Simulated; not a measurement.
# Te4Au2Cl2, PBE: a self-consistent calculation at fixed positions

Program: an electronic-structure code (development build), plane waves with its own PAW datasets. The cell is a slab in vacuum. It was generated, and needn't be a real material.

## Input

Lengths are in Å, energies in eV and positions fractional. Keys for the starting density, mixing and convergence are left out.

```yaml
crystal:
  lattice:
    - [6.338219, 0.0, 0.0]
    - [0.027012, 8.665726, 0.0]
    - [0.0, 0.0, 13.450298]
  atoms:
    - { symbol: Te, position: [0.856915, 0.956976, 0.141721] }
    - { symbol: Te, position: [0.279848, 0.445843, 0.076143] }
    - { symbol: Te, position: [0.26905, 0.061204, 0.075043] }
    - { symbol: Te, position: [0.870484, 0.564144, 0.143987] }
    - { symbol: Au, position: [0.988637, 0.762781, 0.276916] }
    - { symbol: Au, position: [0.300686, 0.266944, 0.232938] }
    - { symbol: Cl, position: [0.447266, 0.756778, 0.211758] }
    - { symbol: Cl, position: [0.690725, 0.239828, 0.005078] }
kpoints:
  mp_grid: { grid: [3, 2, 1], shift: [0.5, 0.5, 0.0] }
magnetization:
  spin_polarized: false
scf:
  occupations: { method: fermi_dirac }
  lower_state_search: "off"
hamiltonian:
  pseudopotentials: { kind: paw }
  xc: pbe
basis:
  ecutwfc: 420
```

## Result

- Free energy: -56375.0033 eV per cell, -7046.8754 eV per atom (its zero depends on the PAW datasets)
- Energy extrapolated to zero smearing: -56374.9213 eV per cell
- Valence electrons: 116
- k-points at the start of the run: 3
- Spin: not polarised

Electrons near each atom are the smooth valence density's integral over a sphere (radii in Å: Te 1.40, Au 1.40, Cl 1.28). The spheres may overlap, only waves up to 11 Å⁻¹ are summed, and the values aren't ionic charges.

| Atom | Electrons |
|---|---|
| Te 1 | 13.91 |
| Te 2 | 13.90 |
| Te 3 | 13.87 |
| Te 4 | 13.93 |
| Au 5 | 17.75 |
| Au 6 | 17.69 |
| Cl 7 | 6.10 |
| Cl 8 | 6.08 |

Long-wave Fourier components of the smooth valence density, as its integral over the cell times exp(-iG·r), in electrons:

| h k l | d, Å | Re | Im |
|---|---|---|---|
| 0 0 1 | 13.450 | 54.2 | -81.7 |
| 0 1 0 | 8.666 | 0.65 | -0.71 |
| 0 1 1 | 7.285 | 9.11 | -12.8 |
| 0 1 -1 | 7.285 | -8.23 | -12.8 |
| 0 0 2 | 6.725 | -22.2 | -51.5 |
| 1 0 0 | 6.338 | 17.4 | -17.3 |
| 1 0 1 | 5.734 | -11.7 | -25.1 |
| 1 0 -1 | 5.734 | 12.9 | 9.61 |
| 0 1 2 | 5.313 | -4.70 | -17.3 |
| 0 1 -2 | 5.313 | 6.40 | -17.9 |
| 1 1 0 | 5.123 | -22.6 | 27.4 |
| 1 -1 0 | 5.108 | 26.2 | -21.2 |
| 1 1 1 | 4.788 | 14.8 | 25.7 |
| 1 1 -1 | 4.788 | -29.7 | -16.5 |

This state isn't known to be the ground state.
